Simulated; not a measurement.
# AuCrP2, r2SCAN: a self-consistent calculation at fixed positions

Program: an electronic-structure code (development build), plane waves with its own PAW datasets. The cell is a known structure type with other elements put in, then strained and with its atoms displaced. It was generated, and needn't be a real material.

## Input

Lengths are in Å, energies in eV and positions fractional. Keys for the starting density, mixing and convergence are left out.

```yaml
crystal:
  lattice:
    - [1.720029, 2.977556, -0.002166]
    - [-1.719317, 2.977146, -0.001307]
    - [-0.001888, -1.988754, 6.614226]
  atoms:
    - { symbol: Au, position: [0.163171, 0.176675, 0.429486] }
    - { symbol: Cr, position: [0.998761, 0.057466, 0.015382] }
    - { symbol: P, position: [0.197036, 0.232893, 0.772355] }
    - { symbol: P, position: [0.677381, 0.636527, 0.148813] }
kpoints:
  mp_grid: { grid: [6, 6, 3], shift: [0.5, 0.5, 0.5] }
magnetization:
  spin_polarized: false
scf:
  occupations: { method: fermi_dirac }
  lower_state_search: "off"
hamiltonian:
  pseudopotentials: { kind: paw }
  xc: r2scan
basis:
  ecutwfc: 500
```

## Result

- Free energy: -18062.6026 eV per cell, -4515.6506 eV per atom (its zero depends on the PAW datasets)
- Energy extrapolated to zero smearing: -18062.5698 eV per cell
- Valence electrons: 43
- k-points at the start of the run: 54
- Spin: not polarised

Electrons near each atom are the smooth valence density's integral over a sphere (radii in Å: Au 1.40, Cr 1.40, P 1.39). The spheres may overlap, only waves up to 11 Å⁻¹ are summed, and the values aren't ionic charges.

| Atom | Electrons |
|---|---|
| Au 1 | 17.95 |
| Cr 2 | 14.37 |
| P 3 | 4.54 |
| P 4 | 5.67 |

Long-wave Fourier components of the smooth valence density, as its integral over the cell times exp(-iG·r), in electrons:

| h k l | d, Å | Re | Im |
|---|---|---|---|
| 0 0 1 | 6.613 | 0.25 | -7.76 |
| 0 0 2 | 3.307 | 15.3 | 6.40 |
| 1 0 0 | 2.945 | 15.1 | -9.80 |
| 0 1 0 | 2.945 | 12.8 | -14.1 |
| 1 1 -1 | 2.945 | 18.7 | 3.60 |
| 1 0 -1 | 2.853 | 5.01 | 11.7 |
| 0 1 -1 | 2.852 | 5.52 | 8.20 |
| 1 1 0 | 2.851 | 0.65 | -14.8 |
| 1 1 -2 | 2.554 | 0.34 | -2.03 |
| 0 1 1 | 2.553 | 0.87 | 3.50 |
| 1 0 1 | 2.552 | 1.57 | 5.96 |
| 1 0 -2 | 2.383 | 3.42 | -6.95 |
| 0 1 -2 | 2.382 | 3.09 | -9.68 |
| 1 1 1 | 2.380 | 7.56 | 4.38 |

This state isn't known to be the ground state.
